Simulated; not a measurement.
# Al8C8Mg3, a composed functional: a self-consistent calculation at fixed positions

Program: an electronic-structure code (development build), plane waves with its own PAW datasets. The cell is a crystal's, with a point defect. It was generated, and needn't be a real material.

## Input

Lengths are in Å, energies in eV and positions fractional. Keys for the starting density, mixing and convergence are left out.

```yaml
crystal:
  lattice:
    - [3.314248, -0.00864, -5.790516]
    - [-3.431712, 5.818717, -0.059505]
    - [3.445869, -0.051005, 5.866928]
  atoms:
    - { symbol: Al, position: [0.493536, 0.324877, 0.857811] }
    - { symbol: Al, position: [0.499091, 0.840283, 0.893912] }
    - { symbol: Al, position: [0.983132, 0.353301, 0.381817] }
    - { symbol: Al, position: [0.003893, 0.857116, 0.410185] }
    - { symbol: Al, position: [0.007265, 0.148464, 0.638846] }
    - { symbol: Al, position: [0.117995, 0.703345, 0.728852] }
    - { symbol: Al, position: [0.506963, 0.126547, 0.115629] }
    - { symbol: Al, position: [0.513654, 0.665772, 0.162521] }
    - { symbol: C, position: [0.292175, 0.353955, 0.038276] }
    - { symbol: C, position: [0.295013, 0.840022, 0.064866] }
    - { symbol: C, position: [0.792202, 0.350526, 0.532966] }
    - { symbol: C, position: [0.751826, 0.797801, 0.472359] }
    - { symbol: C, position: [0.171699, 0.191105, 0.479192] }
    - { symbol: C, position: [0.193029, 0.608304, 0.477513] }
    - { symbol: C, position: [0.709912, 0.164221, 0.957614] }
    - { symbol: C, position: [0.746976, 0.684089, 0.989176] }
    - { symbol: Mg, position: [0.036991, 0.04471, 0.023967] }
    - { symbol: Mg, position: [0.988683, 0.489688, 0.996908] }
    - { symbol: Mg, position: [0.504947, 0.48158, 0.493687] }
kpoints:
  mp_grid: { grid: [4, 3, 4], shift: [0.0, 0.5, 0.5] }
magnetization:
  spin_polarized: false
scf:
  occupations: { method: fermi_dirac }
  lower_state_search: "off"
hamiltonian:
  pseudopotentials: { kind: paw }
  xc: { exchange: r2scan, correlation: pbe }
basis:
  ecutwfc: 500
```

## Result

- Free energy: -12104.4701 eV per cell, -637.0774 eV per atom (its zero depends on the PAW datasets)
- Energy extrapolated to zero smearing: -12104.3559 eV per cell
- Valence electrons: 86
- k-points at the start of the run: 24
- Spin: not polarised

Electrons near each atom are the smooth valence density's integral over a sphere (radii in Å: Al 1.40, C 1.06, Mg 1.40). The spheres may overlap, only waves up to 11 Å⁻¹ are summed, and the values aren't ionic charges.

| Atom | Electrons |
|---|---|
| Al 1 | 2.79 |
| Al 2 | 3.17 |
| Al 3 | 4.00 |
| Al 4 | 2.98 |
| Al 5 | 3.09 |
| Al 6 | 3.45 |
| Al 7 | 3.09 |
| Al 8 | 3.67 |
| C 9 | 3.92 |
| C 10 | 4.05 |
| C 11 | 3.77 |
| C 12 | 4.03 |
| C 13 | 4.04 |
| C 14 | 4.01 |
| C 15 | 3.86 |
| C 16 | 3.72 |
| Mg 17 | 9.02 |
| Mg 18 | 9.09 |
| Mg 19 | 9.06 |

Long-wave Fourier components of the smooth valence density, as its integral over the cell times exp(-iG·r), in electrons:

| h k l | d, Å | Re | Im |
|---|---|---|---|
| 1 0 -1 | 5.827 | 12.8 | -1.64 |
| 0 1 0 | 5.788 | -10.3 | -3.73 |
| 0 1 -1 | 5.300 | 8.81 | 0.53 |
| 0 0 1 | 5.220 | 8.50 | -2.65 |
| 1 -1 0 | 5.203 | 7.84 | 1.65 |
| 1 0 0 | 5.154 | 8.76 | -1.32 |
| 1 1 -1 | 4.121 | -6.97 | -3.89 |
| 1 -1 -1 | 4.092 | -10.2 | 2.61 |
| 1 -1 1 | 3.379 | -7.80 | -3.38 |
| 1 1 -2 | 3.277 | 6.73 | -0.06 |
| 0 2 -1 | 3.259 | 4.79 | -2.93 |
| 1 0 -2 | 3.250 | 11.8 | 1.60 |
| 1 -2 0 | 3.228 | 6.24 | 2.57 |
| 2 -1 -1 | 3.208 | 5.49 | -2.90 |

This state isn't known to be the ground state.
